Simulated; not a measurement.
# As4Mn4, PBE: a self-consistent calculation at fixed positions

Program: an electronic-structure code (development build), plane waves with its own PAW datasets. The cell is a crystal's, with a point defect. It was generated, and needn't be a real material.

## Input

Lengths are in Å, energies in eV and positions fractional. Keys for the starting density, mixing and convergence are left out.

```yaml
crystal:
  lattice:
    - [5.679909, -0.021612, -0.008345]
    - [-0.013867, 3.632073, 0.004776]
    - [-0.009283, 0.00828, 6.309075]
  atoms:
    - { symbol: As, position: [0.262165, 0.261975, 0.931516] }
    - { symbol: As, position: [0.224837, 0.745965, 0.435268] }
    - { symbol: Mn, position: [0.773905, 0.287435, 0.58089] }
    - { symbol: As, position: [0.747857, 0.745178, 0.092105] }
    - { symbol: As, position: [0.005542, 0.227413, 0.227853] }
    - { symbol: Mn, position: [0.497843, 0.781599, 0.723478] }
    - { symbol: Mn, position: [0.484543, 0.233232, 0.274415] }
    - { symbol: Mn, position: [0.008145, 0.725317, 0.755967] }
kpoints:
  mp_grid: { grid: [3, 5, 3], shift: [0.0, 0.0, 0.0] }
magnetization:
  spin_polarized: false
scf:
  occupations: { method: tetrahedron }
  lower_state_search: "off"
hamiltonian:
  pseudopotentials: { kind: paw }
  xc: pbe
basis:
  ecutwfc: 420
```

## Result

- Free energy: -35014.7885 eV per cell, -4376.8486 eV per atom (its zero depends on the PAW datasets)
- Valence electrons: 120
- k-points at the start of the run: 23
- Spin: not polarised

Electrons near each atom are the smooth valence density's integral over a sphere (radii in Å: As 1.40, Mn 1.40). The spheres may overlap, only waves up to 11 Å⁻¹ are summed, and the values aren't ionic charges.

| Atom | Electrons |
|---|---|
| As 1 | 14.24 |
| As 2 | 14.34 |
| Mn 3 | 14.44 |
| As 4 | 14.16 |
| As 5 | 14.37 |
| Mn 6 | 14.47 |
| Mn 7 | 14.54 |
| Mn 8 | 14.67 |

Long-wave Fourier components of the smooth valence density, as its integral over the cell times exp(-iG·r), in electrons:

| h k l | d, Å | Re | Im |
|---|---|---|---|
| 0 0 1 | 6.309 | -2.78 | -0.09 |
| 1 0 0 | 5.680 | 2.66 | -2.36 |
| 1 0 -1 | 4.227 | 1.57 | -0.74 |
| 1 0 1 | 4.215 | 1.87 | -0.12 |
| 0 1 0 | 3.632 | -0.89 | 0.20 |
| 0 0 2 | 3.155 | -17.3 | -5.57 |
| 0 1 1 | 3.151 | -21.4 | -5.73 |
| 0 1 -1 | 3.144 | 23.5 | 1.09 |
| 1 -1 0 | 3.071 | -2.94 | -3.02 |
| 1 1 0 | 3.049 | -4.54 | -0.60 |
| 2 0 0 | 2.840 | 1.53 | 1.71 |
| 1 -1 -1 | 2.765 | 34.7 | 10.6 |
| 1 0 -2 | 2.761 | -30.0 | 0.36 |
| 1 -1 1 | 2.757 | 33.6 | -5.34 |

This state isn't known to be the ground state.
